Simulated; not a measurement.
# Gd2Cu2Ga6, r2SCAN +U: a self-consistent calculation at fixed positions

Program: an electronic-structure code (development build), plane waves with its own PAW datasets. The cell is strained, with displaced atoms. It was generated, and needn't be a real material.

## Input

Lengths are in Å, energies in eV and positions fractional. Keys for the starting density, mixing and convergence are left out.

```yaml
crystal:
  lattice:
    - [0.102123, 8.253417, 0.015597]
    - [4.188602, 0.051061, 0.00997]
    - [2.107084, 2.078914, -5.183566]
  atoms:
    - { symbol: Gd, position: [0.051831, 0.104371, 0.800617] }
    - { symbol: Gd, position: [0.541413, 0.156771, 0.778675] }
    - { symbol: Cu, position: [0.274129, 0.556792, 0.969013] }
    - { symbol: Cu, position: [0.775755, 0.508122, 0.958714] }
    - { symbol: Ga, position: [0.421726, 0.392625, 0.284256] }
    - { symbol: Ga, position: [0.951135, 0.366763, 0.272046] }
    - { symbol: Ga, position: [0.190506, 0.86146, 0.259755] }
    - { symbol: Ga, position: [0.684393, 0.867292, 0.271155] }
    - { symbol: Ga, position: [0.412369, 0.747416, 0.510376] }
    - { symbol: Ga, position: [0.871877, 0.716144, 0.525862] }
kpoints:
  mp_grid: { grid: [3, 5, 4], shift: [0.5, 0.5, 0.0] }
magnetization:
  spin_polarized: false
scf:
  occupations: { method: gaussian, width: 0.0693 }
hamiltonian:
  pseudopotentials: { kind: paw }
  xc: r2scan
  hubbard:
    projectors: all-electron-ortho-atomic
    sites: [{ species: Cu, l: d, u: 5.95, j: 0.41 }]
basis:
  ecutwfc: 500
```

## Result

- Free energy: -54682.6422 eV per cell, -5468.2642 eV per atom (its zero depends on the PAW datasets)
- Energy extrapolated to zero smearing: -54682.6340 eV per cell
- Valence electrons: 152
- k-points at the start of the run: 31
- Spin: not polarised

Electrons near each atom are the smooth valence density's integral over a sphere (radii in Å: Gd 1.40, Cu 1.40, Ga 1.40). The spheres may overlap, only waves up to 11 Å⁻¹ are summed, and the values aren't ionic charges.

| Atom | Electrons |
|---|---|
| Gd 1 | 15.83 |
| Gd 2 | 15.82 |
| Cu 3 | 18.87 |
| Cu 4 | 18.76 |
| Ga 5 | 12.26 |
| Ga 6 | 12.22 |
| Ga 7 | 12.20 |
| Ga 8 | 12.39 |
| Ga 9 | 12.63 |
| Ga 10 | 12.48 |

Eigenvalues of the Hubbard occupation matrices (for one spin):

- Cu 3 3d: 0.97 0.98 0.98 0.98 0.98
- Cu 4 3d: 0.98 0.98 0.98 0.98 0.98

Long-wave Fourier components of the smooth valence density, as its integral over the cell times exp(-iG·r), in electrons:

| h k l | d, Å | Re | Im |
|---|---|---|---|
| 1 0 0 | 7.678 | -1.62 | -0.88 |
| 1 0 1 | 5.294 | 1.50 | -3.77 |
| 0 0 1 | 5.192 | 12.3 | -6.08 |
| 0 1 0 | 3.890 | -18.0 | 10.1 |
| 0 1 1 | 3.877 | -6.72 | -7.17 |
| 2 0 0 | 3.839 | -5.86 | 15.5 |
| 2 0 1 | 3.829 | -21.4 | -0.19 |
| 1 0 -1 | 3.716 | 7.28 | -2.53 |
| 1 1 1 | 3.707 | 8.45 | 2.26 |
| 1 -1 0 | 3.642 | -1.54 | -0.46 |
| 1 1 0 | 3.321 | 3.69 | -3.27 |
| 1 -1 -1 | 3.258 | -13.3 | -2.50 |
| 2 1 1 | 2.976 | 29.2 | -9.66 |
| 2 -1 0 | 2.904 | 29.1 | -3.79 |

This state isn't known to be the ground state.
